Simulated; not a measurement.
# NC2GeH5, PBE: a self-consistent calculation at fixed positions

Program: an electronic-structure code (development build), plane waves with its own PAW datasets. The system is an isolated atom, molecule or cluster in a periodic box.

## Input

Lengths are in Å, energies in eV and positions fractional. Keys for the starting density, mixing and convergence are left out.

```yaml
crystal:
  lattice:
    - [10.438105, 0.0, 0.0]
    - [0.0, 13.305543, 0.0]
    - [0.0, 0.0, 13.221394]
  atoms:
    - { symbol: "N", position: [0.487785549, 0.590705179, 0.352275523] }
    - { symbol: C, position: [0.483449976, 0.561001112, 0.443541463] }
    - { symbol: Ge, position: [0.475013005, 0.520960003, 0.566455266] }
    - { symbol: C, position: [0.475170711, 0.374863764, 0.595000806] }
    - { symbol: H, position: [0.489304268, 0.665081019, 0.337050613] }
    - { symbol: H, position: [0.463724094, 0.595036446, 0.651287082] }
    - { symbol: H, position: [0.426924127, 0.361331989, 0.662949387] }
    - { symbol: H, position: [0.573075873, 0.348588905, 0.601387908] }
    - { symbol: H, position: [0.429632895, 0.334918981, 0.535008317] }
kpoints:
  mp_grid: { grid: [1, 1, 1], shift: [0.0, 0.0, 0.0] }
magnetization:
  spin_polarized: false
scf:
  occupations: { method: gaussian, width: 0.0584 }
  lower_state_search: "off"
hamiltonian:
  pseudopotentials: { kind: paw }
  xc: pbe
basis:
  ecutwfc: 420
```

## Result

- Free energy: -5256.1495 eV per cell, -584.0166 eV per atom (its zero depends on the PAW datasets)
- Energy extrapolated to zero smearing: -5256.1478 eV per cell
- Valence electrons: 32
- k-points at the start of the run: 1
- Spin: not polarised

Electrons near each atom are the smooth valence density's integral over a sphere (radii in Å: N 1.02, C 1.06, Ge 1.40, H 0.66). The spheres may overlap, only waves up to 11 Å⁻¹ are summed, and the values aren't ionic charges.

| Atom | Electrons |
|---|---|
| N 1 | 5.37 |
| C 2 | 4.42 |
| Ge 3 | 13.83 |
| C 4 | 4.49 |
| H 5 | 0.92 |
| H 6 | 0.67 |
| H 7 | 0.92 |
| H 8 | 0.88 |
| H 9 | 0.90 |

Long-wave Fourier components of the smooth valence density, as its integral over the cell times exp(-iG·r), in electrons:

| h k l | d, Å | Re | Im |
|---|---|---|---|
| 0 1 0 | 13.306 | -27.1 | 2.15 |
| 0 0 1 | 13.221 | -25.6 | 4.03 |
| 1 0 0 | 10.438 | -30.1 | -4.14 |
| 0 1 1 | 9.379 | 26.8 | -4.73 |
| 0 1 -1 | 9.379 | 17.2 | 2.32 |
| 1 1 0 | 8.213 | 25.6 | 1.34 |
| 1 -1 0 | 8.213 | 25.5 | 5.77 |
| 1 0 1 | 8.193 | 25.1 | -0.28 |
| 1 0 -1 | 8.193 | 23.0 | 7.00 |
| 1 1 1 | 6.976 | -26.2 | 1.19 |
| 1 1 -1 | 6.976 | -15.4 | -4.47 |
| 1 -1 1 | 6.976 | -17.2 | -0.54 |
| 1 -1 -1 | 6.976 | -24.4 | -7.85 |
| 0 2 0 | 6.653 | 16.1 | -5.59 |

This state isn't known to be the ground state.
